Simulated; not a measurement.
# Zr2, r2SCAN: a self-consistent calculation at fixed positions

Program: an electronic-structure code (development build), plane waves with its own PAW datasets. The cell is strained, with displaced atoms. It was generated, and needn't be a real material.

## Input

Lengths are in Å, energies in eV and positions fractional. Keys for the starting density, mixing and convergence are left out.

```yaml
crystal:
  lattice:
    - [0.027349, 3.535618, 3.529064]
    - [1.770303, -1.774246, 1.784643]
    - [1.761921, 1.783729, -1.766778]
  atoms:
    - { symbol: Zr, position: [0.008668, 0.024517, 0.949711] }
    - { symbol: Zr, position: [0.502235, 0.495657, 0.467535] }
kpoints:
  mp_grid: { grid: [4, 6, 6], shift: [0.5, 0.0, 0.5] }
magnetization:
  spin_polarized: false
scf:
  occupations: { method: fermi_dirac }
  lower_state_search: "off"
hamiltonian:
  pseudopotentials: { kind: paw }
  xc: r2scan
basis:
  ecutwfc: 500
```

## Result

- Free energy: -8389.8641 eV per cell, -4194.9321 eV per atom (its zero depends on the PAW datasets)
- Energy extrapolated to zero smearing: -8389.8110 eV per cell
- Valence electrons: 24
- k-points at the start of the run: 72
- Spin: not polarised

Electrons near each atom are the smooth valence density's integral over a sphere (radii in Å: Zr 1.40). The spheres may overlap, only waves up to 11 Å⁻¹ are summed, and the values aren't ionic charges.

| Atom | Electrons |
|---|---|
| Zr 1 | 10.13 |
| Zr 2 | 10.12 |

Long-wave Fourier components of the smooth valence density, as its integral over the cell times exp(-iG·r), in electrons:

| h k l | d, Å | Re | Im |
|---|---|---|---|
| 1 0 0 | 4.995 | -0.01 | -0.37 |
| 0 1 0 | 2.895 | -0.07 | -1.03 |
| 0 0 1 | 2.885 | -0.17 | 0.63 |
| 0 1 -1 | 2.514 | 8.72 | -2.92 |
| 1 1 0 | 2.513 | 9.21 | -0.90 |
| 1 0 1 | 2.510 | 9.02 | 2.07 |
| 2 0 0 | 2.498 | 9.18 | -0.63 |
| 1 -1 0 | 2.496 | 9.19 | 0.27 |
| 1 0 -1 | 2.488 | 8.72 | -2.64 |
| 1 -1 1 | 2.247 | -0.28 | 0.93 |
| 1 1 -1 | 2.244 | -0.44 | -1.19 |
| 2 1 0 | 1.898 | -0.10 | -0.76 |
| 2 0 1 | 1.898 | -0.02 | 0.11 |
| 2 -1 0 | 1.884 | 0.00 | 0.32 |

This state isn't known to be the ground state.
